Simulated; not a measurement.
# Fe2O4Ag2, r2SCAN: a self-consistent calculation at fixed positions

Program: an electronic-structure code (development build), plane waves with its own PAW datasets. The cell matches entry 2105341 of the Crystallography Open Database, at 0.968 times its volume per atom.

## Input

Lengths are in Å, energies in eV and positions fractional. Keys for the starting density, mixing and convergence are left out.

```yaml
crystal:
  lattice:
    - [3.00589407, 0.0, 0.0]
    - [-1.50294704, 2.60317944, 0.0]
    - [0.0, 0.0, 12.25997269]
  atoms:
    - { symbol: Fe, position: [0.0, 0.0, 0.0] }
    - { symbol: Fe, position: [0.0, 0.0, 0.5] }
    - { symbol: O, position: [0.3333, 0.6667, 0.0833] }
    - { symbol: O, position: [0.6666, 0.3333, 0.5833] }
    - { symbol: O, position: [0.3333, 0.6667, 0.4167] }
    - { symbol: O, position: [0.6667, 0.3334, 0.9167] }
    - { symbol: Ag, position: [0.3333, 0.6667, 0.25] }
    - { symbol: Ag, position: [0.6666, 0.3333, 0.75] }
kpoints:
  mp_grid: { grid: [7, 7, 2], shift: [0.0, 0.0, 0.0] }
magnetization:
  spin_polarized: true
scf:
  occupations: { method: fermi_dirac }
hamiltonian:
  pseudopotentials: { kind: paw }
  xc: r2scan
basis:
  ecutwfc: 500
```

## Result

- Free energy: -26452.4066 eV per cell, -3306.5508 eV per atom (its zero depends on the PAW datasets)
- Energy extrapolated to zero smearing: -26452.4032 eV per cell
- Valence electrons: 94
- k-points at the start of the run: 50
- Spin: collinear
- Total spin moment of the cell: about 0.0 μB

Electrons near each atom are the smooth valence density's integral over a sphere (radii in Å: Fe 1.40, O 0.95, Ag 1.40). The spheres may overlap, only waves up to 11 Å⁻¹ are summed, and the values aren't ionic charges. The spin moments are the program's own, from other spheres that don't overlap.

| Atom | Electrons | Spin moment, μB |
|---|---|---|
| Fe 1 | 15.86 | -3.92 |
| Fe 2 | 15.86 | 3.92 |
| O 3 | 5.77 | -0.32 |
| O 4 | 5.77 | 0.32 |
| O 5 | 5.77 | 0.32 |
| O 6 | 5.77 | -0.32 |
| Ag 7 | 18.21 | 0.00 |
| Ag 8 | 18.21 | 0.00 |

Long-wave Fourier components of the smooth valence density, as its integral over the cell times exp(-iG·r), in electrons:

| h k l | d, Å | Re | Im |
|---|---|---|---|
| 0 0 2 | 6.130 | 6.01 | 0.00 |
| 0 0 4 | 3.065 | 39.3 | 0.00 |
| 1 -1 0 | 2.603 | 1.17 | -0.01 |
| 1 0 0 | 2.603 | 1.17 | 0.00 |
| 0 1 0 | 2.603 | 1.18 | 0.00 |
| 1 -1 1 | 2.546 | 25.9 | 0.01 |
| 1 -1 -1 | 2.546 | -25.9 | -0.01 |
| 1 0 1 | 2.546 | -25.9 | -0.01 |
| 1 0 -1 | 2.546 | 25.9 | 0.01 |
| 0 1 1 | 2.546 | 25.9 | 0.00 |
| 0 1 -1 | 2.546 | -25.9 | 0.00 |
| 1 -1 2 | 2.396 | 26.0 | 0.00 |
| 1 -1 -2 | 2.396 | 26.0 | 0.00 |
| 1 0 2 | 2.396 | 26.0 | 0.00 |

This state isn't known to be the ground state.
